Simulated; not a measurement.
# Er2Ge2Ti2, PBE: a self-consistent calculation at fixed positions

Program: an electronic-structure code (development build), plane waves with its own PAW datasets. The cell is strained, with displaced atoms. It was generated, and needn't be a real material.

## Input

Lengths are in Å, energies in eV and positions fractional. Keys for the starting density, mixing and convergence are left out.

```yaml
crystal:
  lattice:
    - [3.982958, -0.081503, -0.028638]
    - [-0.081503, 4.084271, 0.032914]
    - [-0.053841, 0.06188, 7.435376]
  atoms:
    - { symbol: Er, position: [0.15755, 0.243614, 0.666267] }
    - { symbol: Er, position: [0.781423, 0.75145, 0.388041] }
    - { symbol: Ge, position: [0.305798, 0.299369, 0.288079] }
    - { symbol: Ge, position: [0.818344, 0.835637, 0.814845] }
    - { symbol: Ti, position: [0.724125, 0.292333, 0.956345] }
    - { symbol: Ti, position: [0.279823, 0.77569, 0.006286] }
kpoints:
  mp_grid: { grid: [5, 5, 3], shift: [0.5, 0.5, 0.5] }
magnetization:
  spin_polarized: true
scf:
  occupations: { method: fermi_dirac }
hamiltonian:
  pseudopotentials: { kind: paw }
  xc: pbe
basis:
  ecutwfc: 420
```

## Result

- Free energy: -37763.7633 eV per cell, -6293.9606 eV per atom (its zero depends on the PAW datasets)
- Energy extrapolated to zero smearing: -37763.5720 eV per cell
- Valence electrons: 96
- k-points at the start of the run: 38
- Spin: collinear
- Total spin moment of the cell: about 5.2 μB

Electrons near each atom are the smooth valence density's integral over a sphere (radii in Å: Er 1.40, Ge 1.40, Ti 1.40). The spheres may overlap, only waves up to 11 Å⁻¹ are summed, and the values aren't ionic charges. The spin moments are the program's own, from other spheres that don't overlap.

| Atom | Electrons | Spin moment, μB |
|---|---|---|
| Er 1 | 20.22 | 2.53 |
| Er 2 | 19.99 | 2.56 |
| Ge 3 | 13.05 | 0.00 |
| Ge 4 | 13.81 | 0.00 |
| Ti 5 | 11.24 | -0.01 |
| Ti 6 | 11.03 | 0.01 |

Long-wave Fourier components of the smooth valence density, as its integral over the cell times exp(-iG·r), in electrons:

| h k l | d, Å | Re | Im |
|---|---|---|---|
| 0 0 1 | 7.434 | -2.03 | 6.25 |
| 0 1 0 | 4.081 | 2.29 | -0.97 |
| 1 0 0 | 3.980 | 10.3 | 2.13 |
| 0 0 2 | 3.717 | -6.93 | 18.8 |
| 0 1 1 | 3.602 | 10.3 | 10.5 |
| 0 1 -1 | 3.554 | -6.74 | -5.69 |
| 1 0 -1 | 3.530 | -7.56 | -12.2 |
| 1 0 1 | 3.489 | -6.36 | 13.5 |
| 1 -1 0 | 2.909 | 31.6 | 2.59 |
| 1 1 0 | 2.794 | -24.0 | 5.19 |
| 0 1 2 | 2.770 | -24.6 | 13.2 |
| 1 0 -2 | 2.736 | 23.7 | 11.7 |
| 1 -1 -1 | 2.729 | -18.9 | -3.16 |
| 0 1 -2 | 2.727 | 21.4 | 11.5 |

This state isn't known to be the ground state. An open f shell has many self-consistent states, and a run often ends in a higher one.
